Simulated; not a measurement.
# Pt2Tl2, r2SCAN: a self-consistent calculation at fixed positions

Program: an electronic-structure code (development build), plane waves with its own PAW datasets. The cell is disordered. It was generated, and needn't be a real material.

## Input

Lengths are in Å, energies in eV and positions fractional. Keys for the starting density, mixing and convergence are left out.

```yaml
crystal:
  lattice:
    - [4.333727, -0.646203, 0.708339]
    - [0.206113, 4.264029, 0.083181]
    - [-0.016532, -0.38907, 4.524876]
  atoms:
    - { symbol: Pt, position: [0.929763, 0.856757, 0.772403] }
    - { symbol: Pt, position: [0.882782, 0.261404, 0.271255] }
    - { symbol: Tl, position: [0.477275, 0.285013, 0.815388] }
    - { symbol: Tl, position: [0.344941, 0.801622, 0.23707] }
kpoints:
  mp_grid: { grid: [4, 4, 4], shift: [0.0, 0.5, 0.0] }
magnetization:
  spin_polarized: false
scf:
  occupations: { method: fermi_dirac }
  lower_state_search: "off"
hamiltonian:
  pseudopotentials: { kind: paw }
  xc: r2scan
basis:
  ecutwfc: 500
```

## Result

- Free energy: -47989.8853 eV per cell, -11997.4713 eV per atom (its zero depends on the PAW datasets)
- Energy extrapolated to zero smearing: -47989.8491 eV per cell
- Valence electrons: 62
- k-points at the start of the run: 32
- Spin: not polarised

Electrons near each atom are the smooth valence density's integral over a sphere (radii in Å: Pt 1.40, Tl 1.40). The spheres may overlap, only waves up to 11 Å⁻¹ are summed, and the values aren't ionic charges.

| Atom | Electrons |
|---|---|
| Pt 1 | 16.89 |
| Pt 2 | 16.88 |
| Tl 3 | 11.39 |
| Tl 4 | 11.37 |

Long-wave Fourier components of the smooth valence density, as its integral over the cell times exp(-iG·r), in electrons:

| h k l | d, Å | Re | Im |
|---|---|---|---|
| 0 0 1 | 4.471 | 4.65 | -0.77 |
| 1 0 0 | 4.359 | 8.65 | 6.40 |
| 0 1 0 | 4.245 | 8.57 | -3.24 |
| 1 0 1 | 3.411 | -5.56 | -2.07 |
| 1 -1 0 | 3.180 | -2.44 | -2.00 |
| 0 1 -1 | 3.160 | 7.34 | -3.57 |
| 0 1 1 | 3.002 | -5.88 | 4.40 |
| 1 1 0 | 2.919 | 13.6 | 3.34 |
| 1 0 -1 | 2.895 | -0.61 | -0.54 |
| 1 -1 1 | 2.808 | 21.3 | 20.8 |
| 1 1 1 | 2.531 | -25.4 | -2.43 |
| 1 -1 -1 | 2.418 | -13.3 | -23.7 |
| 1 1 -1 | 2.366 | 23.1 | 9.60 |
| 0 0 2 | 2.236 | -22.6 | 6.83 |

This state isn't known to be the ground state.
